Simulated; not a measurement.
# Tb2Mn2Si2, PBE: a self-consistent calculation at fixed positions

Program: an electronic-structure code (development build), plane waves with its own PAW datasets. The cell is strained, with displaced atoms. It was generated, and needn't be a real material.

## Input

Lengths are in Å, energies in eV and positions fractional. Keys for the starting density, mixing and convergence are left out.

```yaml
crystal:
  lattice:
    - [3.894435, -0.055251, -0.040096]
    - [-0.055251, 4.003949, 0.051979]
    - [-0.071367, 0.092517, 7.119333]
  atoms:
    - { symbol: Tb, position: [0.994185, 0.513897, 0.644402], spin: 6.0 }
    - { symbol: Tb, position: [0.470017, 0.999834, 0.326785], spin: 6.0 }
    - { symbol: Mn, position: [0.077789, 0.991567, 0.981956], spin: 4.5 }
    - { symbol: Mn, position: [0.44268, 0.539311, 0.016583], spin: 4.5 }
    - { symbol: Si, position: [0.008248, 0.501201, 0.234456], spin: 0.0 }
    - { symbol: Si, position: [0.490032, 0.021627, 0.800856], spin: 0.0 }
kpoints:
  mp_grid: { grid: [5, 5, 3], shift: [0.5, 0.0, 0.5] }
magnetization:
  spin_polarized: true
scf:
  occupations: { method: gaussian, width: 0.2082 }
hamiltonian:
  pseudopotentials: { kind: paw }
  xc: pbe
basis:
  ecutwfc: 420
```

## Result

- Free energy: -28958.6708 eV per cell, -4826.4451 eV per atom (its zero depends on the PAW datasets)
- Energy extrapolated to zero smearing: -28958.5001 eV per cell
- Valence electrons: 76
- k-points at the start of the run: 38
- Spin: collinear
- Total spin moment of the cell: about 12.3 μB

Electrons near each atom are the smooth valence density's integral over a sphere (radii in Å: Tb 1.40, Mn 1.40, Si 1.40). The spheres may overlap, only waves up to 11 Å⁻¹ are summed, and the values aren't ionic charges. The spin moments are the program's own, from other spheres that don't overlap.

| Atom | Electrons | Spin moment, μB |
|---|---|---|
| Tb 1 | 16.79 | 6.01 |
| Tb 2 | 16.89 | 5.99 |
| Mn 3 | 14.87 | 1.76 |
| Mn 4 | 14.75 | -2.19 |
| Si 5 | 3.61 | -0.01 |
| Si 6 | 3.81 | -0.01 |

Long-wave Fourier components of the smooth valence density, as its integral over the cell times exp(-iG·r), in electrons:

| h k l | d, Å | Re | Im |
|---|---|---|---|
| 0 0 1 | 7.117 | 10.7 | -1.71 |
| 0 1 0 | 4.002 | 0.42 | 4.56 |
| 1 0 0 | 3.893 | -0.38 | -12.2 |
| 0 0 2 | 3.558 | 8.68 | -0.98 |
| 0 1 1 | 3.527 | 2.21 | -13.3 |
| 0 1 -1 | 3.451 | 3.01 | 18.4 |
| 1 0 -1 | 3.444 | -0.72 | -28.8 |
| 1 0 1 | 3.387 | -5.24 | 11.7 |
| 1 -1 0 | 2.830 | -6.72 | -3.02 |
| 1 1 0 | 2.753 | -4.20 | -4.42 |
| 0 1 2 | 2.693 | -1.76 | 26.2 |
| 1 -1 -1 | 2.659 | 26.1 | 1.08 |
| 1 0 -2 | 2.653 | 0.30 | 8.54 |
| 0 1 -2 | 2.626 | -4.28 | -20.3 |

This state isn't known to be the ground state. An open f shell has many self-consistent states, and a run often ends in a higher one.
